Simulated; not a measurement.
# I8HfPd, r2SCAN with spin-orbit coupling: a self-consistent calculation at fixed positions

Program: an electronic-structure code (development build), plane waves with its own PAW datasets. The cell is a crystal's, with a point defect. It was generated, and needn't be a real material.

## Input

Lengths are in Å, energies in eV and positions fractional. Keys for the starting density, mixing and convergence are left out.

```yaml
crystal:
  lattice:
    - [6.7331, 4.182804, -0.024096]
    - [6.735195, -4.186165, -0.018948]
    - [0.724709, 0.004388, -7.441793]
  atoms:
    - { symbol: I, position: [0.15747, 0.162667, 0.351375] }
    - { symbol: I, position: [0.840146, 0.834737, 0.644766] }
    - { symbol: I, position: [0.335796, 0.899412, 0.860165] }
    - { symbol: I, position: [0.10631, 0.664714, 0.150993] }
    - { symbol: I, position: [0.673817, 0.106032, 0.16193] }
    - { symbol: I, position: [0.896094, 0.324006, 0.852048] }
    - { symbol: I, position: [0.394892, 0.389394, 0.684089] }
    - { symbol: I, position: [0.610945, 0.6026, 0.316864] }
    - { symbol: Hf, position: [0.213485, 0.202475, 0.65292] }
    - { symbol: Pd, position: [0.99701, 0.998444, 0.993143] }
kpoints:
  mp_grid: { grid: [3, 3, 3], shift: [0.5, 0.5, 0.5] }
magnetization:
  noncollinear: true
  spin_orbit: true
scf:
  occupations: { method: fermi_dirac, width: 0.1066 }
hamiltonian:
  pseudopotentials: { kind: paw_fr }
  xc: r2scan
total_charge: 2
basis:
  ecutwfc: 500
```

## Result

- Free energy: -82826.3887 eV per cell, -8282.6389 eV per atom (its zero depends on the PAW datasets)
- Energy extrapolated to zero smearing: -82826.1713 eV per cell
- Valence electrons: 178
- k-points at the start of the run: 14
- Spin: spinor wavefunctions, with every site's spin moment under 0.01 μB

Electrons near each atom are the smooth valence density's integral over a sphere (radii in Å: I 1.40, Hf 1.40, Pd 1.40). The spheres may overlap, only waves up to 11 Å⁻¹ are summed, and the values aren't ionic charges.

| Atom | Electrons |
|---|---|
| I 1 | 15.20 |
| I 2 | 14.81 |
| I 3 | 15.15 |
| I 4 | 14.89 |
| I 5 | 14.90 |
| I 6 | 15.15 |
| I 7 | 15.11 |
| I 8 | 14.78 |
| Hf 9 | 24.26 |
| Pd 10 | 17.34 |

Long-wave Fourier components of the smooth valence density, as its integral over the cell times exp(-iG·r), in electrons:

| h k l | d, Å | Re | Im |
|---|---|---|---|
| 0 0 1 | 7.439 | 7.78 | 18.7 |
| 0 1 0 | 7.100 | 24.9 | -23.9 |
| 1 0 0 | 7.096 | 23.9 | -21.9 |
| 1 1 0 | 6.700 | -1.61 | -11.5 |
| 1 0 1 | 5.279 | 38.2 | 15.2 |
| 0 1 1 | 5.275 | 37.1 | 18.7 |
| 1 1 1 | 5.247 | 44.6 | -11.0 |
| 0 1 -1 | 5.008 | -3.43 | 6.14 |
| 1 0 -1 | 5.002 | -3.88 | 6.86 |
| 1 1 -1 | 4.748 | 26.2 | 20.4 |
| 1 -1 0 | 4.184 | 39.0 | -1.11 |
| 1 2 0 | 3.942 | -20.5 | 11.2 |
| 2 1 0 | 3.940 | -18.4 | 16.6 |
| 0 0 2 | 3.720 | -30.1 | -16.0 |

This state isn't known to be the ground state.
